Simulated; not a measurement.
# Y2Al2Ga2, r2SCAN: a self-consistent calculation at fixed positions

Program: an electronic-structure code (development build), plane waves with its own PAW datasets. The cell is a known structure type with other elements put in, then strained and with its atoms displaced. It was generated, and needn't be a real material.

## Input

Lengths are in Å, energies in eV and positions fractional. Keys for the starting density, mixing and convergence are left out.

```yaml
crystal:
  lattice:
    - [3.778156, 0.013934, -0.007698]
    - [1.858818, -8.195467, 0.019531]
    - [0.007459, 0.010431, -3.65727]
  atoms:
    - { symbol: "Y", position: [0.936083, 0.164384, 0.749296] }
    - { symbol: "Y", position: [0.103719, 0.809831, 0.287593] }
    - { symbol: Al, position: [0.292515, 0.410344, 0.225507] }
    - { symbol: Al, position: [0.771127, 0.590779, 0.733804] }
    - { symbol: Ga, position: [0.481359, 0.087246, 0.224895] }
    - { symbol: Ga, position: [0.532694, 0.889832, 0.706012] }
kpoints:
  mp_grid: { grid: [5, 3, 5], shift: [0.0, 0.5, 0.0] }
magnetization:
  spin_polarized: false
scf:
  occupations: { method: fermi_dirac }
  lower_state_search: "off"
hamiltonian:
  pseudopotentials: { kind: paw }
  xc: r2scan
basis:
  ecutwfc: 500
```

## Result

- Free energy: -16380.8948 eV per cell, -2730.1491 eV per atom (its zero depends on the PAW datasets)
- Energy extrapolated to zero smearing: -16380.8242 eV per cell
- Valence electrons: 54
- k-points at the start of the run: 38
- Spin: not polarised

Electrons near each atom are the smooth valence density's integral over a sphere (radii in Å: Y 1.40, Al 1.40, Ga 1.40). The spheres may overlap, only waves up to 11 Å⁻¹ are summed, and the values aren't ionic charges.

| Atom | Electrons |
|---|---|
| Y 1 | 9.16 |
| Y 2 | 9.23 |
| Al 3 | 1.88 |
| Al 4 | 2.00 |
| Ga 5 | 12.69 |
| Ga 6 | 12.80 |

Long-wave Fourier components of the smooth valence density, as its integral over the cell times exp(-iG·r), in electrons:

| h k l | d, Å | Re | Im |
|---|---|---|---|
| 0 1 0 | 8.202 | 24.5 | 2.17 |
| 0 2 0 | 4.101 | -0.66 | -0.44 |
| 1 0 0 | 3.688 | -8.78 | -0.53 |
| 1 1 0 | 3.676 | -8.13 | -0.79 |
| 0 0 1 | 3.657 | -2.67 | -0.08 |
| 0 1 -1 | 3.347 | -0.02 | -3.82 |
| 0 1 1 | 3.333 | -2.58 | -3.98 |
| 1 -1 0 | 3.119 | -13.2 | 1.52 |
| 1 2 0 | 3.098 | -9.09 | -1.15 |
| 0 2 -1 | 2.737 | 9.16 | -2.97 |
| 0 3 0 | 2.734 | -13.9 | -3.34 |
| 0 2 1 | 2.722 | -7.16 | -5.52 |
| 1 0 1 | 2.603 | -7.08 | 0.96 |
| 1 1 1 | 2.596 | 12.2 | 1.40 |

This state isn't known to be the ground state.
